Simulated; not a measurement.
# F6PdZn, r2SCAN: a self-consistent calculation at fixed positions

Program: an electronic-structure code (development build), plane waves with its own PAW datasets. The cell is strained, with displaced atoms. It was generated, and needn't be a real material.

## Input

Lengths are in Å, energies in eV and positions fractional. Keys for the starting density, mixing and convergence are left out.

```yaml
crystal:
  lattice:
    - [2.475856, 4.126454, -0.100082]
    - [-2.612812, 4.205526, -0.040834]
    - [-0.008967, -2.85233, 4.595474]
  atoms:
    - { symbol: F, position: [0.279839, 0.594147, 0.787782] }
    - { symbol: F, position: [0.941064, 0.244347, 0.809934] }
    - { symbol: F, position: [0.654674, 0.883739, 0.779458] }
    - { symbol: F, position: [0.738082, 0.376022, 0.21365] }
    - { symbol: F, position: [0.103049, 0.74966, 0.253037] }
    - { symbol: F, position: [0.395793, 0.082887, 0.216521] }
    - { symbol: Pd, position: [0.015126, 0.00245, 0.981096] }
    - { symbol: Zn, position: [0.503786, 0.476365, 0.487486] }
kpoints:
  mp_grid: { grid: [5, 4, 4], shift: [0.0, 0.5, 0.5] }
magnetization:
  spin_polarized: false
scf:
  occupations: { method: fermi_dirac, width: 0.1128 }
  lower_state_search: "off"
hamiltonian:
  pseudopotentials: { kind: paw }
  xc: r2scan
basis:
  ecutwfc: 500
```

## Result

- Free energy: -15165.3162 eV per cell, -1895.6645 eV per atom (its zero depends on the PAW datasets)
- Energy extrapolated to zero smearing: -15165.3160 eV per cell
- Valence electrons: 72
- k-points at the start of the run: 40
- Spin: not polarised

Electrons near each atom are the smooth valence density's integral over a sphere (radii in Å: F 0.96, Pd 1.40, Zn 1.40). The spheres may overlap, only waves up to 11 Å⁻¹ are summed, and the values aren't ionic charges.

| Atom | Electrons |
|---|---|
| F 1 | 6.70 |
| F 2 | 6.93 |
| F 3 | 6.83 |
| F 4 | 6.70 |
| F 5 | 6.70 |
| F 6 | 6.85 |
| Pd 7 | 19.12 |
| Zn 8 | 11.35 |

Long-wave Fourier components of the smooth valence density, as its integral over the cell times exp(-iG·r), in electrons:

| h k l | d, Å | Re | Im |
|---|---|---|---|
| 0 0 1 | 4.546 | 12.0 | 0.36 |
| 0 1 0 | 4.195 | 4.92 | -1.37 |
| 1 0 0 | 4.038 | 4.70 | -1.15 |
| 1 1 -1 | 4.020 | 4.48 | -3.71 |
| 0 1 -1 | 3.694 | 24.3 | -2.31 |
| 1 0 -1 | 3.688 | 24.1 | -3.70 |
| 1 1 0 | 3.500 | 24.1 | 0.02 |
| 0 1 1 | 2.700 | 15.6 | -0.16 |
| 1 1 -2 | 2.683 | 16.4 | -6.93 |
| 1 0 1 | 2.618 | 15.6 | 2.44 |
| 1 -1 0 | 2.543 | 6.40 | -0.27 |
| 1 2 -1 | 2.470 | 1.79 | -2.06 |
| 2 1 -1 | 2.403 | 0.13 | -0.97 |
| 1 0 -2 | 2.341 | 0.80 | -4.57 |

This state isn't known to be the ground state.
